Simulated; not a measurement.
# In6Os2, PBE: a self-consistent calculation at fixed positions

Program: an electronic-structure code (development build), plane waves with its own PAW datasets. The cell is a known structure type with other elements put in, at an estimated volume. It was generated, and needn't be a real material.

## Input

Lengths are in Å, energies in eV and positions fractional. Keys for the starting density, mixing and convergence are left out.

```yaml
crystal:
  lattice:
    - [5.976257, 0.0, 0.0]
    - [2.988128, -5.207881, 0.0]
    - [1.928234, 0.0, -5.69671]
  atoms:
    - { symbol: In, position: [0.419, 0.656, 0.228] }
    - { symbol: In, position: [0.925, 0.656, 0.772] }
    - { symbol: In, position: [0.581, 0.344, 0.772] }
    - { symbol: In, position: [0.075, 0.344, 0.228] }
    - { symbol: Os, position: [0.167, 0.666, 0.0] }
    - { symbol: Os, position: [0.833, 0.334, 0.0] }
    - { symbol: In, position: [0.233, 0.0, 0.774] }
    - { symbol: In, position: [0.767, 0.0, 0.226] }
kpoints:
  mp_grid: { grid: [4, 4, 3], shift: [0.0, 0.0, 0.5] }
magnetization:
  spin_polarized: false
scf:
  occupations: { method: fermi_dirac }
  lower_state_search: "off"
hamiltonian:
  pseudopotentials: { kind: paw }
  xc: pbe
basis:
  ecutwfc: 420
```

## Result

- Free energy: -56343.8482 eV per cell, -7042.9810 eV per atom (its zero depends on the PAW datasets)
- Energy extrapolated to zero smearing: -56343.7829 eV per cell
- Valence electrons: 110
- k-points at the start of the run: 17
- Spin: not polarised

Electrons near each atom are the smooth valence density's integral over a sphere (radii in Å: In 1.40, Os 1.40). The spheres may overlap, only waves up to 11 Å⁻¹ are summed, and the values aren't ionic charges.

| Atom | Electrons |
|---|---|
| In 1 | 11.91 |
| In 2 | 11.91 |
| In 3 | 11.91 |
| In 4 | 11.91 |
| Os 5 | 15.89 |
| Os 6 | 15.89 |
| In 7 | 11.86 |
| In 8 | 11.86 |

Long-wave Fourier components of the smooth valence density, as its integral over the cell times exp(-iG·r), in electrons:

| h k l | d, Å | Re | Im |
|---|---|---|---|
| 0 0 1 | 5.697 | 36.6 | 0.00 |
| 0 1 0 | 5.208 | -15.7 | 0.00 |
| 1 0 0 | 4.974 | 15.6 | 0.00 |
| 1 1 0 | 4.974 | 15.6 | 0.00 |
| 1 0 1 | 4.413 | 13.7 | 0.00 |
| 1 1 1 | 4.413 | 13.7 | 0.00 |
| 0 1 1 | 3.844 | -11.6 | 0.00 |
| 0 1 -1 | 3.844 | -11.6 | 0.00 |
| 1 1 -1 | 3.313 | 9.66 | 0.00 |
| 1 0 -1 | 3.313 | 9.66 | 0.00 |
| 1 2 0 | 2.960 | -17.1 | 0.00 |
| 1 -1 0 | 2.960 | -17.1 | 0.00 |
| 2 1 1 | 2.938 | 13.8 | 0.00 |
| 0 0 2 | 2.848 | -24.2 | 0.00 |

This state isn't known to be the ground state.
